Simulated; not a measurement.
# Pd3, PBE: a self-consistent calculation at fixed positions

Program: an electronic-structure code (development build), plane waves with its own PAW datasets. The cell is a crystal's, with a point defect. It was generated, and needn't be a real material.

## Input

Lengths are in Å, energies in eV and positions fractional. Keys for the starting density, mixing and convergence are left out.

```yaml
crystal:
  lattice:
    - [3.79606, -0.028822, 0.0043]
    - [-0.028822, 3.829249, -0.01037]
    - [0.0043, -0.01037, 3.810198]
  atoms:
    - { symbol: Pd, position: [0.052616, 0.486992, 0.488028] }
    - { symbol: Pd, position: [0.490434, 0.008726, 0.500888] }
    - { symbol: Pd, position: [0.515216, 0.472481, 0.046411] }
kpoints:
  mp_grid: { grid: [5, 5, 5], shift: [0.0, 0.0, 0.0] }
magnetization:
  spin_polarized: false
scf:
  occupations: { method: gaussian, width: 0.0884 }
  lower_state_search: "off"
hamiltonian:
  pseudopotentials: { kind: paw }
  xc: pbe
basis:
  ecutwfc: 420
```

## Result

- Free energy: -20916.8109 eV per cell, -6972.2703 eV per atom (its zero depends on the PAW datasets)
- Energy extrapolated to zero smearing: -20916.7982 eV per cell
- Valence electrons: 54
- k-points at the start of the run: 63
- Spin: not polarised

Electrons near each atom are the smooth valence density's integral over a sphere (radii in Å: Pd 1.40). The spheres may overlap, only waves up to 11 Å⁻¹ are summed, and the values aren't ionic charges.

| Atom | Electrons |
|---|---|
| Pd 1 | 17.35 |
| Pd 2 | 17.32 |
| Pd 3 | 17.34 |

Long-wave Fourier components of the smooth valence density, as its integral over the cell times exp(-iG·r), in electrons:

| h k l | d, Å | Re | Im |
|---|---|---|---|
| 0 1 0 | 3.829 | -13.3 | -4.20 |
| 0 0 1 | 3.810 | -14.0 | -4.87 |
| 1 0 0 | 3.796 | -14.1 | -3.94 |
| 1 -1 0 | 2.716 | -10.0 | 0.23 |
| 0 1 -1 | 2.708 | -9.46 | -4.18 |
| 0 1 1 | 2.693 | -10.6 | 3.59 |
| 1 0 1 | 2.692 | -9.41 | 7.28 |
| 1 0 -1 | 2.686 | -9.48 | 2.80 |
| 1 1 0 | 2.675 | -10.2 | 3.39 |
| 1 -1 1 | 2.217 | 23.8 | -6.42 |
| 1 -1 -1 | 2.206 | 24.4 | -2.76 |
| 1 1 -1 | 2.192 | 24.3 | 0.45 |
| 1 1 1 | 2.187 | 24.9 | -3.22 |
| 0 2 0 | 1.914 | 20.2 | 2.70 |

This state isn't known to be the ground state.
